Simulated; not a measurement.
# Sb2Tm6Fe, PBE: a self-consistent calculation at fixed positions

Program: an electronic-structure code (development build), plane waves with its own PAW datasets. The cell matches entry 1531863 of the Crystallography Open Database, at 0.980 times its volume per atom.

## Input

Lengths are in Å, energies in eV and positions fractional. Keys for the starting density, mixing and convergence are left out.

```yaml
crystal:
  lattice:
    - [7.942308, 0.0, 0.0]
    - [-3.971154, 6.878245, 0.0]
    - [0.0, 0.0, 4.085864]
  atoms:
    - { symbol: Sb, position: [0.3333, 0.6667, 0.0] }
    - { symbol: Sb, position: [0.6667, 0.3333, 0.0] }
    - { symbol: Tm, position: [0.242, 0.0, 0.0] }
    - { symbol: Tm, position: [0.758, 0.758, 0.0] }
    - { symbol: Tm, position: [0.0, 0.242, 0.0] }
    - { symbol: Tm, position: [0.597, 0.0, 0.5] }
    - { symbol: Tm, position: [0.403, 0.403, 0.5] }
    - { symbol: Tm, position: [0.0, 0.597, 0.5] }
    - { symbol: Fe, position: [0.0, 0.0, 0.5] }
kpoints:
  mp_grid: { grid: [3, 3, 5], shift: [0.0, 0.0, 0.5] }
magnetization:
  spin_polarized: false
scf:
  occupations: { method: fermi_dirac }
  lower_state_search: "off"
hamiltonian:
  pseudopotentials: { kind: paw }
  xc: pbe
basis:
  ecutwfc: 420
```

## Result

- Free energy: -94922.0526 eV per cell, -10546.8947 eV per atom (its zero depends on the PAW datasets)
- Energy extrapolated to zero smearing: -94920.9698 eV per cell
- Valence electrons: 184
- k-points at the start of the run: 12
- Spin: not polarised

Electrons near each atom are the smooth valence density's integral over a sphere (radii in Å: Sb 1.40, Tm 1.40, Fe 1.40). The spheres may overlap, only waves up to 11 Å⁻¹ are summed, and the values aren't ionic charges.

| Atom | Electrons |
|---|---|
| Sb 1 | 13.40 |
| Sb 2 | 13.40 |
| Tm 3 | 20.97 |
| Tm 4 | 20.97 |
| Tm 5 | 20.97 |
| Tm 6 | 20.89 |
| Tm 7 | 20.89 |
| Tm 8 | 20.89 |
| Fe 9 | 15.60 |

Long-wave Fourier components of the smooth valence density, as its integral over the cell times exp(-iG·r), in electrons:

| h k l | d, Å | Re | Im |
|---|---|---|---|
| 1 0 0 | 6.878 | 11.3 | 0.00 |
| 0 1 0 | 6.878 | 11.3 | 0.00 |
| 1 -1 0 | 6.878 | 11.3 | 0.00 |
| 0 0 1 | 4.086 | 8.84 | 0.00 |
| 1 1 0 | 3.971 | -4.56 | 3.38 |
| 2 -1 0 | 3.971 | -4.56 | -3.38 |
| 1 -2 0 | 3.971 | -4.56 | 3.38 |
| 0 1 1 | 3.513 | 7.23 | 0.00 |
| 0 1 -1 | 3.513 | 7.23 | 0.00 |
| 1 0 1 | 3.513 | 7.23 | 0.00 |
| 1 0 -1 | 3.513 | 7.23 | 0.00 |
| 1 -1 1 | 3.513 | 7.21 | 0.00 |
| 1 -1 -1 | 3.513 | 7.21 | 0.00 |
| 2 0 0 | 3.439 | 14.3 | 0.00 |

This state isn't known to be the ground state.
